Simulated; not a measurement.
# P2GdIn, PBE: a self-consistent calculation at fixed positions

Program: an electronic-structure code (development build), plane waves with its own PAW datasets. The cell is a known structure type with other elements put in, then strained and with its atoms displaced. It was generated, and needn't be a real material.

## Input

Lengths are in Å, energies in eV and positions fractional. Keys for the starting density, mixing and convergence are left out.

```yaml
crystal:
  lattice:
    - [-0.237206, 3.257598, 3.347722]
    - [3.286095, -0.097951, 3.208467]
    - [3.384361, 3.21661, -0.196218]
  atoms:
    - { symbol: P, position: [0.262317, 0.329181, 0.221312] }
    - { symbol: P, position: [0.736537, 0.712996, 0.750589] }
    - { symbol: Gd, position: [0.996254, 0.937207, 0.031247] }
    - { symbol: In, position: [0.559759, 0.464625, 0.499572] }
kpoints:
  mp_grid: { grid: [5, 5, 5], shift: [0.5, 0.5, 0.5] }
magnetization:
  spin_polarized: false
scf:
  occupations: { method: fermi_dirac }
  lower_state_search: "off"
hamiltonian:
  pseudopotentials: { kind: paw }
  xc: pbe
basis:
  ecutwfc: 420
```

## Result

- Free energy: -16435.3047 eV per cell, -4108.8262 eV per atom (its zero depends on the PAW datasets)
- Energy extrapolated to zero smearing: -16434.9464 eV per cell
- Valence electrons: 41
- k-points at the start of the run: 63
- Spin: not polarised

Electrons near each atom are the smooth valence density's integral over a sphere (radii in Å: P 1.39, Gd 1.40, In 1.40). The spheres may overlap, only waves up to 11 Å⁻¹ are summed, and the values aren't ionic charges.

| Atom | Electrons |
|---|---|
| P 1 | 4.65 |
| P 2 | 4.55 |
| Gd 3 | 16.14 |
| In 4 | 11.55 |

Long-wave Fourier components of the smooth valence density, as its integral over the cell times exp(-iG·r), in electrons:

| h k l | d, Å | Re | Im |
|---|---|---|---|
| 1 0 0 | 4.043 | 3.87 | 3.73 |
| 0 0 1 | 3.980 | 3.94 | -2.54 |
| 0 1 0 | 3.838 | 0.84 | 3.21 |
| 1 1 1 | 3.689 | 5.11 | 4.00 |
| 0 1 1 | 3.439 | 15.2 | 4.44 |
| 1 1 0 | 3.364 | 14.6 | 4.03 |
| 1 0 1 | 3.284 | 14.4 | -5.35 |
| 1 0 -1 | 2.533 | 17.0 | -0.60 |
| 1 -1 0 | 2.427 | 14.6 | -6.24 |
| 0 1 -1 | 2.374 | 14.1 | 5.55 |
| 2 1 1 | 2.326 | 14.4 | -0.99 |
| 1 1 2 | 2.326 | 15.5 | -0.57 |
| 1 2 1 | 2.294 | 13.2 | 4.82 |
| 1 -1 -1 | 2.142 | 2.56 | 1.68 |

This state isn't known to be the ground state.
